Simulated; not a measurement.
# Br18C6H6, a composed functional: a self-consistent calculation at fixed positions

Program: an electronic-structure code (development build), plane waves with its own PAW datasets. The cell is a slab in vacuum. It was generated, and needn't be a real material.

## Input

Lengths are in Å, energies in eV and positions fractional. Keys for the starting density, mixing and convergence are left out.

```yaml
crystal:
  lattice:
    - [6.376649, 0.0, 0.0]
    - [0.117197, 7.372649, 0.0]
    - [0.0, 0.0, 29.530162]
  atoms:
    - { symbol: Br, position: [0.922415, 0.006498, 0.142482] }
    - { symbol: Br, position: [0.418471, 0.99854, 0.335035] }
    - { symbol: Br, position: [0.926609, 0.995291, 0.524638] }
    - { symbol: Br, position: [0.710192, 0.501932, 0.085489] }
    - { symbol: Br, position: [0.215625, 0.495312, 0.275105] }
    - { symbol: Br, position: [0.707877, 0.497858, 0.463363] }
    - { symbol: Br, position: [0.37162, 0.988797, 0.096018] }
    - { symbol: Br, position: [0.869768, 0.998483, 0.287195] }
    - { symbol: Br, position: [0.371221, 0.993278, 0.478086] }
    - { symbol: Br, position: [0.250423, 0.499034, 0.166311] }
    - { symbol: Br, position: [0.748623, 0.496146, 0.35571] }
    - { symbol: Br, position: [0.240402, 0.488515, 0.547224] }
    - { symbol: Br, position: [0.960833, 0.997304, 0.035699] }
    - { symbol: Br, position: [0.459557, 0.994055, 0.224702] }
    - { symbol: Br, position: [0.958224, 0.991435, 0.413733] }
    - { symbol: Br, position: [0.30066, 0.500873, 0.024014] }
    - { symbol: Br, position: [0.800703, 0.492195, 0.213191] }
    - { symbol: Br, position: [0.292745, 0.490455, 0.406028] }
    - { symbol: C, position: [0.093029, 0.086898, 0.092054] }
    - { symbol: C, position: [0.581069, 0.086307, 0.280982] }
    - { symbol: C, position: [0.086476, 0.071548, 0.47211] }
    - { symbol: C, position: [0.594332, 0.589764, 0.028692] }
    - { symbol: C, position: [0.086153, 0.588265, 0.217038] }
    - { symbol: C, position: [0.575874, 0.566896, 0.408653] }
    - { symbol: H, position: [0.096312, 0.232622, 0.09086] }
    - { symbol: H, position: [0.588636, 0.22761, 0.283898] }
    - { symbol: H, position: [0.081739, 0.22793, 0.473881] }
    - { symbol: H, position: [0.585652, 0.73136, 0.028329] }
    - { symbol: H, position: [0.083677, 0.732572, 0.217216] }
    - { symbol: H, position: [0.589239, 0.726074, 0.407534] }
kpoints:
  mp_grid: { grid: [3, 3, 1], shift: [0.0, 0.5, 0.0] }
magnetization:
  spin_polarized: false
scf:
  occupations: { method: fermi_dirac }
  lower_state_search: "off"
hamiltonian:
  pseudopotentials: { kind: paw }
  xc: { exchange: rpbe, correlation: none }
basis:
  ecutwfc: 420
```

## Result

- Free energy: -50938.1224 eV per cell, -1697.9374 eV per atom (its zero depends on the PAW datasets)
- Energy extrapolated to zero smearing: -50937.9225 eV per cell
- Valence electrons: 156
- k-points at the start of the run: 5
- Spin: not polarised

Electrons near each atom are the smooth valence density's integral over a sphere (radii in Å: Br 1.40, C 1.06, H 0.66). The spheres may overlap, only waves up to 11 Å⁻¹ are summed, and the values aren't ionic charges.

| Atom | Electrons |
|---|---|
| Br 1 | 6.15 |
| Br 2 | 6.08 |
| Br 3 | 6.11 |
| Br 4 | 6.10 |
| Br 5 | 6.07 |
| Br 6 | 6.19 |
| Br 7 | 6.18 |
| Br 8 | 6.15 |
| Br 9 | 6.17 |
| Br 10 | 6.16 |
| Br 11 | 6.12 |
| Br 12 | 5.77 |
| Br 13 | 6.10 |
| Br 14 | 6.13 |
| Br 15 | 6.09 |
| Br 16 | 6.03 |
| Br 17 | 6.12 |
| Br 18 | 6.18 |
| C 19 | 4.05 |
| C 20 | 4.00 |
| C 21 | 3.96 |
| C 22 | 3.82 |
| C 23 | 3.99 |
| C 24 | 4.01 |
| H 25 | 0.90 |
| H 26 | 0.94 |
| H 27 | 0.81 |
| H 28 | 0.93 |
| H 29 | 0.91 |
| H 30 | 0.79 |

Long-wave Fourier components of the smooth valence density, as its integral over the cell times exp(-iG·r), in electrons:

| h k l | d, Å | Re | Im |
|---|---|---|---|
| 0 0 1 | 29.530 | -13.6 | -83.7 |
| 0 0 2 | 14.765 | 17.9 | -6.09 |
| 0 0 3 | 9.843 | -9.94 | -21.5 |
| 0 0 4 | 7.383 | 15.9 | -9.28 |
| 0 1 0 | 7.373 | -0.08 | -0.09 |
| 0 1 1 | 7.153 | -2.44 | 1.72 |
| 0 1 -1 | 7.153 | -2.10 | 3.23 |
| 0 1 2 | 6.596 | 0.24 | -0.98 |
| 0 1 -2 | 6.596 | 1.28 | 2.27 |
| 1 0 0 | 6.376 | 3.60 | -6.38 |
| 1 0 1 | 6.232 | 1.47 | 1.00 |
| 1 0 -1 | 6.232 | -0.81 | -1.02 |
| 0 0 5 | 5.906 | -4.52 | -19.0 |
| 0 1 3 | 5.901 | -3.87 | 0.44 |

This state isn't known to be the ground state.
